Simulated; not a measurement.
# Ni2Cl4, PBE +U: a self-consistent calculation at fixed positions

Program: an electronic-structure code (development build), plane waves with its own PAW datasets. The cell is a known structure type with other elements put in, at an estimated volume. It was generated, and needn't be a real material.

## Input

Lengths are in Å, energies in eV and positions fractional. Keys for the starting density, mixing and convergence are left out.

```yaml
crystal:
  lattice:
    - [5.71218139, 0.0, 0.0]
    - [0.0, 5.71218139, 0.0]
    - [0.0, 0.0, 3.75491201]
  atoms:
    - { symbol: Ni, position: [0.0, 0.0, 0.0], spin: 2.0 }
    - { symbol: Ni, position: [0.5, 0.5, 0.5], spin: 2.0 }
    - { symbol: Cl, position: [0.304, 0.304, 0.0] }
    - { symbol: Cl, position: [0.696, 0.696, 0.0] }
    - { symbol: Cl, position: [0.804, 0.196, 0.5] }
    - { symbol: Cl, position: [0.196, 0.804, 0.5] }
kpoints:
  mp_grid: { grid: [3, 3, 5], shift: [0.5, 0.5, 0.5] }
magnetization:
  spin_polarized: true
scf:
  occupations: { method: fermi_dirac }
  lower_state_search: full
hamiltonian:
  pseudopotentials: { kind: paw }
  xc: pbe
  hubbard:
    projectors: all-electron-ortho-atomic
    sites: [{ species: Ni, l: d, u_eff: 1.69 }]
basis:
  ecutwfc: 420
```

## Result

- Free energy: -15999.9283 eV per cell, -2666.6547 eV per atom (its zero depends on the PAW datasets)
- Energy extrapolated to zero smearing: -15999.9280 eV per cell
- Valence electrons: 64
- k-points at the start of the run: 23 (the crystal's symmetry wasn't imposed)
- Spin: collinear
- Total spin moment of the cell: about 0.0 μB

Electrons near each atom are the smooth valence density's integral over a sphere (radii in Å: Ni 1.38, Cl 1.28). The spheres may overlap, only waves up to 11 Å⁻¹ are summed, and the values aren't ionic charges. The spin moments are the program's own, from other spheres that don't overlap.

| Atom | Electrons | Spin moment, μB |
|---|---|---|
| Ni 1 | 17.13 | -1.51 |
| Ni 2 | 17.13 | 1.51 |
| Cl 3 | 6.22 | 0.05 |
| Cl 4 | 6.22 | 0.05 |
| Cl 5 | 6.22 | -0.05 |
| Cl 6 | 6.22 | -0.05 |

Long-wave Fourier components of the smooth valence density, as its integral over the cell times exp(-iG·r), in electrons:

| h k l | d, Å | Re | Im |
|---|---|---|---|
| 1 1 0 | 4.039 | 32.0 | 0.00 |
| 1 -1 0 | 4.039 | 32.0 | 0.00 |
| 0 1 1 | 3.138 | 22.5 | 0.00 |
| 0 1 -1 | 3.138 | 22.5 | 0.00 |
| 1 0 1 | 3.138 | 22.5 | 0.00 |
| 1 0 -1 | 3.138 | 22.5 | 0.00 |
| 0 2 0 | 2.856 | 16.3 | 0.00 |
| 2 0 0 | 2.856 | 16.3 | 0.00 |
| 1 1 1 | 2.750 | -10.8 | 0.00 |
| 1 1 -1 | 2.750 | -10.8 | 0.00 |
| 1 -1 1 | 2.750 | 10.8 | 0.00 |
| 1 -1 -1 | 2.750 | 10.8 | 0.00 |
| 1 2 0 | 2.555 | 6.35 | 0.00 |
| 1 -2 0 | 2.555 | -6.35 | 0.00 |

This state isn't known to be the ground state.
